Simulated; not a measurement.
# Yb2N4H8, PBE: a self-consistent calculation at fixed positions

Program: an electronic-structure code (development build), plane waves with its own PAW datasets. The cell is strained, with displaced atoms. It was generated, and needn't be a real material.

## Input

Lengths are in Å, energies in eV and positions fractional. Keys for the starting density, mixing and convergence are left out.

```yaml
crystal:
  lattice:
    - [-0.025108, 5.047038, -0.015825]
    - [5.041772, -0.025108, -0.00439]
    - [2.512731, 2.526822, -5.101359]
  atoms:
    - { symbol: Yb, position: [0.00673, 0.99832, 0.998741] }
    - { symbol: Yb, position: [0.745982, 0.259284, 0.497939] }
    - { symbol: "N", position: [0.250847, 0.254356, 0.492452] }
    - { symbol: "N", position: [0.000245, 0.499023, 0.008074] }
    - { symbol: "N", position: [0.503632, 0.99748, 0.000682] }
    - { symbol: "N", position: [0.749636, 0.76394, 0.493811] }
    - { symbol: H, position: [0.310829, 0.474078, 0.375058] }
    - { symbol: H, position: [0.225323, 0.570967, 0.880643] }
    - { symbol: H, position: [0.3077, 0.148837, 0.38976] }
    - { symbol: H, position: [0.907889, 0.566713, 0.880291] }
    - { symbol: H, position: [0.449835, 0.0899, 0.110743] }
    - { symbol: H, position: [0.528348, 0.68861, 0.61824] }
    - { symbol: H, position: [0.434512, 0.790528, 0.116508] }
    - { symbol: H, position: [0.847209, 0.693549, 0.614096] }
kpoints:
  mp_grid: { grid: [4, 4, 4], shift: [0.0, 0.5, 0.5] }
magnetization:
  spin_polarized: false
scf:
  occupations: { method: fermi_dirac }
  lower_state_search: "off"
hamiltonian:
  pseudopotentials: { kind: paw }
  xc: pbe
basis:
  ecutwfc: 420
```

## Result

- Free energy: -29259.8258 eV per cell, -2089.9876 eV per atom (its zero depends on the PAW datasets)
- Energy extrapolated to zero smearing: -29259.7615 eV per cell
- Valence electrons: 76
- k-points at the start of the run: 32
- Spin: not polarised

Electrons near each atom are the smooth valence density's integral over a sphere (radii in Å: Yb 1.40, N 1.02, H 0.66). The spheres may overlap, only waves up to 11 Å⁻¹ are summed, and the values aren't ionic charges.

| Atom | Electrons |
|---|---|
| Yb 1 | 22.13 |
| Yb 2 | 22.13 |
| N 3 | 5.36 |
| N 4 | 5.25 |
| N 5 | 5.44 |
| N 6 | 5.29 |
| H 7 | 0.99 |
| H 8 | 0.94 |
| H 9 | 1.11 |
| H 10 | 0.96 |
| H 11 | 1.16 |
| H 12 | 0.97 |
| H 13 | 1.10 |
| H 14 | 0.99 |

Long-wave Fourier components of the smooth valence density, as its integral over the cell times exp(-iG·r), in electrons:

| h k l | d, Å | Re | Im |
|---|---|---|---|
| 0 0 1 | 5.091 | 0.02 | -0.70 |
| 1 0 1 | 4.533 | 19.2 | -19.3 |
| 0 1 1 | 4.521 | 19.2 | 19.2 |
| 0 1 0 | 4.515 | 17.7 | -18.0 |
| 1 0 0 | 4.511 | 17.8 | 17.7 |
| 1 -1 0 | 3.585 | -0.09 | -1.80 |
| 1 1 1 | 3.549 | -0.02 | 0.09 |
| 1 -1 1 | 2.935 | 16.8 | 0.57 |
| 1 -1 -1 | 2.927 | 16.7 | 0.01 |
| 1 1 2 | 2.919 | 16.7 | -0.17 |
| 1 1 0 | 2.904 | 16.9 | -0.62 |
| 1 0 2 | 2.825 | 16.3 | 16.5 |
| 0 1 2 | 2.818 | 17.1 | -16.5 |
| 0 1 -1 | 2.813 | 18.2 | 17.1 |

This state isn't known to be the ground state.
